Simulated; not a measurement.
# WSr2O6Ru, a composed functional: a self-consistent calculation at fixed positions

Program: an electronic-structure code (development build), plane waves with its own PAW datasets. The cell is a known structure type with other elements put in, then strained and with its atoms displaced. It was generated, and needn't be a real material.

## Input

Lengths are in Å, energies in eV and positions fractional. Keys for the starting density, mixing and convergence are left out.

```yaml
crystal:
  lattice:
    - [-0.03759, 4.078242, 4.080338]
    - [4.019421, -0.008097, 4.050845]
    - [4.044637, 4.073966, -0.033313]
  atoms:
    - { symbol: W, position: [0.019547, 0.994604, 0.975149] }
    - { symbol: Sr, position: [0.234296, 0.267715, 0.242746] }
    - { symbol: Sr, position: [0.749141, 0.730281, 0.78056] }
    - { symbol: O, position: [0.759811, 0.240099, 0.256819] }
    - { symbol: O, position: [0.220419, 0.773809, 0.234253] }
    - { symbol: O, position: [0.230783, 0.765773, 0.746336] }
    - { symbol: O, position: [0.753172, 0.242222, 0.781308] }
    - { symbol: O, position: [0.25154, 0.236899, 0.766135] }
    - { symbol: O, position: [0.750211, 0.73115, 0.245758] }
    - { symbol: Ru, position: [0.480679, 0.519538, 0.507059] }
kpoints:
  mp_grid: { grid: [4, 4, 4], shift: [0.0, 0.0, 0.0] }
magnetization:
  spin_polarized: false
scf:
  occupations: { method: fermi_dirac }
  lower_state_search: "off"
hamiltonian:
  pseudopotentials: { kind: paw }
  xc: { exchange: { rpbe: 0.57, slater: 0.43 }, correlation: lda }
basis:
  ecutwfc: 420
```

## Result

- Free energy: -26662.5069 eV per cell, -2666.2507 eV per atom (its zero depends on the PAW datasets)
- Energy extrapolated to zero smearing: -26662.4971 eV per cell
- Valence electrons: 86
- k-points at the start of the run: 36
- Spin: not polarised

Electrons near each atom are the smooth valence density's integral over a sphere (radii in Å: W 1.40, Sr 1.40, O 0.95, Ru 1.40). The spheres may overlap, only waves up to 11 Å⁻¹ are summed, and the values aren't ionic charges.

| Atom | Electrons |
|---|---|
| W 1 | 13.31 |
| Sr 2 | 7.99 |
| Sr 3 | 7.99 |
| O 4 | 5.66 |
| O 5 | 5.75 |
| O 6 | 5.82 |
| O 7 | 5.74 |
| O 8 | 5.74 |
| O 9 | 5.70 |
| Ru 10 | 15.35 |

Long-wave Fourier components of the smooth valence density, as its integral over the cell times exp(-iG·r), in electrons:

| h k l | d, Å | Re | Im |
|---|---|---|---|
| 1 0 0 | 4.728 | 0.25 | -2.49 |
| 0 0 1 | 4.722 | 0.98 | 1.79 |
| 0 1 0 | 4.683 | -2.25 | 1.73 |
| 1 1 1 | 4.670 | -2.93 | 1.12 |
| 1 1 0 | 4.082 | 19.2 | -2.11 |
| 1 0 1 | 4.080 | 19.6 | 0.90 |
| 0 1 1 | 4.050 | 18.8 | 0.55 |
| 1 0 -1 | 2.898 | 15.7 | 1.28 |
| 0 1 -1 | 2.887 | 16.1 | -2.17 |
| 2 1 1 | 2.884 | 16.3 | -0.12 |
| 1 -1 0 | 2.879 | 15.9 | -0.91 |
| 1 1 2 | 2.870 | 16.0 | 0.73 |
| 1 2 1 | 2.853 | 15.8 | -2.74 |
| 2 1 0 | 2.470 | -0.34 | -2.06 |

This state isn't known to be the ground state.
